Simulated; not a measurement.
# Sr4Sb2Mn2O12, a composed functional +U: a self-consistent calculation at fixed positions

Program: an electronic-structure code (development build), plane waves with its own PAW datasets. The cell is strained, with displaced atoms. It was generated, and needn't be a real material.

## Input

Lengths are in Å, energies in eV and positions fractional. Keys for the starting density, mixing and convergence are left out.

```yaml
crystal:
  lattice:
    - [-2.347779, 8.046445, 3.8784]
    - [5.45822, 0.203804, 0.103969]
    - [2.755387, 2.857583, -3.959993]
  atoms:
    - { symbol: Sr, position: [0.135166, 0.755889, 0.626287] }
    - { symbol: Sr, position: [0.622341, 0.764341, 0.077423] }
    - { symbol: Sr, position: [0.374652, 0.252517, 0.865661] }
    - { symbol: Sr, position: [0.868393, 0.280405, 0.352381] }
    - { symbol: Sb, position: [0.012515, 0.034686, 0.991162] }
    - { symbol: Sb, position: [0.495667, 0.986837, 0.523783] }
    - { symbol: Mn, position: [0.246, 0.475962, 0.263407], spin: 4.5 }
    - { symbol: Mn, position: [0.743151, 0.486057, 0.736261], spin: 4.5 }
    - { symbol: O, position: [0.385546, 0.7794, 0.85537] }
    - { symbol: O, position: [0.901193, 0.766212, 0.334733] }
    - { symbol: O, position: [0.122153, 0.226334, 0.656723] }
    - { symbol: O, position: [0.63079, 0.242477, 0.156006] }
    - { symbol: O, position: [0.120658, 0.270604, 0.082156] }
    - { symbol: O, position: [0.632595, 0.267473, 0.561419] }
    - { symbol: O, position: [0.127766, 0.759709, 0.053758] }
    - { symbol: O, position: [0.612777, 0.775314, 0.600222] }
    - { symbol: O, position: [0.399132, 0.809013, 0.323448] }
    - { symbol: O, position: [0.900875, 0.793634, 0.851486] }
    - { symbol: O, position: [0.3906, 0.263201, 0.349961] }
    - { symbol: O, position: [0.887406, 0.286493, 0.837227] }
kpoints:
  mp_grid: { grid: [2, 4, 4], shift: [0.0, 0.5, 0.0] }
magnetization:
  spin_polarized: true
scf:
  occupations: { method: fermi_dirac }
hamiltonian:
  pseudopotentials: { kind: paw }
  xc: { exchange: { rpbe: 0.17, rpw86: 0.83 }, correlation: vwn5 }
  hubbard:
    projectors: all-electron-ortho-atomic
    sites: [{ species: Mn, l: d, u_eff: 1.26 }]
basis:
  ecutwfc: 420
```

## Result

- Free energy: -42512.6017 eV per cell, -2125.6301 eV per atom (its zero depends on the PAW datasets)
- Energy extrapolated to zero smearing: -42512.5800 eV per cell
- Valence electrons: 172
- k-points at the start of the run: 16
- Spin: collinear
- Total spin moment of the cell: about 8.0 μB

Electrons near each atom are the smooth valence density's integral over a sphere (radii in Å: Sr 1.40, Sb 1.40, Mn 1.40, O 0.95). The spheres may overlap, only waves up to 11 Å⁻¹ are summed, and the values aren't ionic charges. The spin moments are the program's own, from other spheres that don't overlap.

| Atom | Electrons | Spin moment, μB |
|---|---|---|
| Sr 1 | 8.14 | 0.00 |
| Sr 2 | 8.10 | 0.00 |
| Sr 3 | 8.10 | 0.00 |
| Sr 4 | 8.13 | 0.00 |
| Sb 5 | 15.40 | 0.01 |
| Sb 6 | 15.72 | 0.00 |
| Mn 7 | 14.72 | 3.24 |
| Mn 8 | 14.68 | 3.12 |
| O 9 | 5.97 | 0.02 |
| O 10 | 5.86 | 0.02 |
| O 11 | 5.96 | 0.05 |
| O 12 | 5.80 | 0.02 |
| O 13 | 5.98 | 0.03 |
| O 14 | 5.90 | 0.03 |
| O 15 | 5.86 | 0.00 |
| O 16 | 6.07 | 0.02 |
| O 17 | 5.82 | 0.03 |
| O 18 | 5.78 | -0.01 |
| O 19 | 5.93 | 0.04 |
| O 20 | 5.92 | 0.04 |

Long-wave Fourier components of the smooth valence density, as the integral over the cell of the density times exp(-iG·r), in electrons:

| h k l | d, Å | Re | Im |
|---|---|---|---|
| 1 0 0 | 8.919 | -0.52 | -1.93 |
| 0 0 1 | 4.811 | 1.23 | 3.77 |
| 0 1 1 | 4.752 | -1.66 | 3.63 |
| 1 -1 0 | 4.585 | -3.39 | 0.39 |
| 0 1 0 | 4.580 | 1.51 | -4.66 |
| 1 0 1 | 4.531 | 5.87 | -1.76 |
| 2 0 0 | 4.459 | 4.45 | -3.65 |
| 1 -1 -1 | 4.418 | 3.50 | 3.60 |
| 1 1 1 | 4.001 | 40.5 | 0.05 |
| 1 0 -1 | 3.989 | 39.0 | -7.86 |
| 2 -1 0 | 3.711 | 40.5 | -5.21 |
| 1 1 0 | 3.703 | -1.51 | -5.88 |
| 2 0 1 | 3.550 | 5.22 | -0.70 |
| 2 -1 -1 | 3.464 | -1.24 | 4.35 |

This state isn't known to be the ground state.
